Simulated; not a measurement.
# C3O2NH7, r2SCAN: a self-consistent calculation at fixed positions

Program: an electronic-structure code (development build), plane waves with its own PAW datasets. The system is an isolated atom, molecule or cluster in a periodic box.

## Input

Lengths are in Å, energies in eV and positions fractional. Keys for the starting density, mixing and convergence are left out.

```yaml
crystal:
  lattice:
    - [13.415828, 0.0, 0.0]
    - [0.0, 13.823366, 0.0]
    - [0.0, 0.0, 13.163866]
  atoms:
    - { symbol: C, position: [0.496610589, 0.43461324, 0.530976795] }
    - { symbol: C, position: [0.486138257, 0.547168887, 0.539183483] }
    - { symbol: C, position: [0.531584276, 0.587194878, 0.449816561] }
    - { symbol: O, position: [0.407909061, 0.384853162, 0.523109913] }
    - { symbol: O, position: [0.54820597, 0.50302172, 0.389572389] }
    - { symbol: "N", position: [0.548788262, 0.411692726, 0.436973131] }
    - { symbol: H, position: [0.530696082, 0.403672308, 0.588341971] }
    - { symbol: H, position: [0.536392505, 0.569895914, 0.610427611] }
    - { symbol: H, position: [0.414789923, 0.563768208, 0.557779404] }
    - { symbol: H, position: [0.475316212, 0.629013762, 0.415352321] }
    - { symbol: H, position: [0.597191655, 0.612074095, 0.4649019] }
    - { symbol: H, position: [0.382255828, 0.370986238, 0.588506675] }
    - { symbol: H, position: [0.617744172, 0.405025004, 0.44943566] }
kpoints:
  mp_grid: { grid: [1, 1, 1], shift: [0.0, 0.0, 0.0] }
magnetization:
  spin_polarized: false
scf:
  occupations: { method: gaussian, width: 0.0493 }
  lower_state_search: "off"
hamiltonian:
  pseudopotentials: { kind: paw }
  xc: r2scan
basis:
  ecutwfc: 500
```

## Result

- Free energy: -2384.1839 eV per cell, -183.3988 eV per atom (its zero depends on the PAW datasets)
- Energy extrapolated to zero smearing: -2384.1839 eV per cell
- Valence electrons: 36
- k-points at the start of the run: 1
- Spin: not polarised

Electrons near each atom are the smooth valence density's integral over a sphere (radii in Å: C 1.06, O 0.95, N 1.02, H 0.66). The spheres may overlap, only waves up to 11 Å⁻¹ are summed, and the values aren't ionic charges.

| Atom | Electrons |
|---|---|
| C 1 | 5.12 |
| C 2 | 4.77 |
| C 3 | 5.11 |
| O 4 | 6.07 |
| O 5 | 6.00 |
| N 6 | 5.61 |
| H 7 | 1.06 |
| H 8 | 0.78 |
| H 9 | 0.98 |
| H 10 | 0.93 |
| H 11 | 1.07 |
| H 12 | 1.11 |
| H 13 | 1.14 |

Long-wave Fourier components of the smooth valence density, as its integral over the cell times exp(-iG·r), in electrons:

| h k l | d, Å | Re | Im |
|---|---|---|---|
| 0 1 0 | 13.823 | -30.6 | -4.54 |
| 1 0 0 | 13.416 | -32.8 | 0.61 |
| 0 0 1 | 13.164 | -32.1 | -3.64 |
| 1 1 0 | 9.627 | 26.1 | 2.54 |
| 1 -1 0 | 9.627 | 30.0 | -4.72 |
| 0 1 1 | 9.533 | 27.9 | 7.83 |
| 0 1 -1 | 9.533 | 26.5 | 0.93 |
| 1 0 1 | 9.396 | 32.2 | 3.42 |
| 1 0 -1 | 9.396 | 26.3 | -3.53 |
| 1 1 1 | 7.771 | -26.1 | -6.87 |
| 1 1 -1 | 7.771 | -19.9 | 0.91 |
| 1 -1 1 | 7.771 | -28.7 | 1.41 |
| 1 -1 -1 | 7.771 | -24.8 | 6.71 |
| 0 2 0 | 6.912 | 17.4 | 6.41 |

This state isn't known to be the ground state.
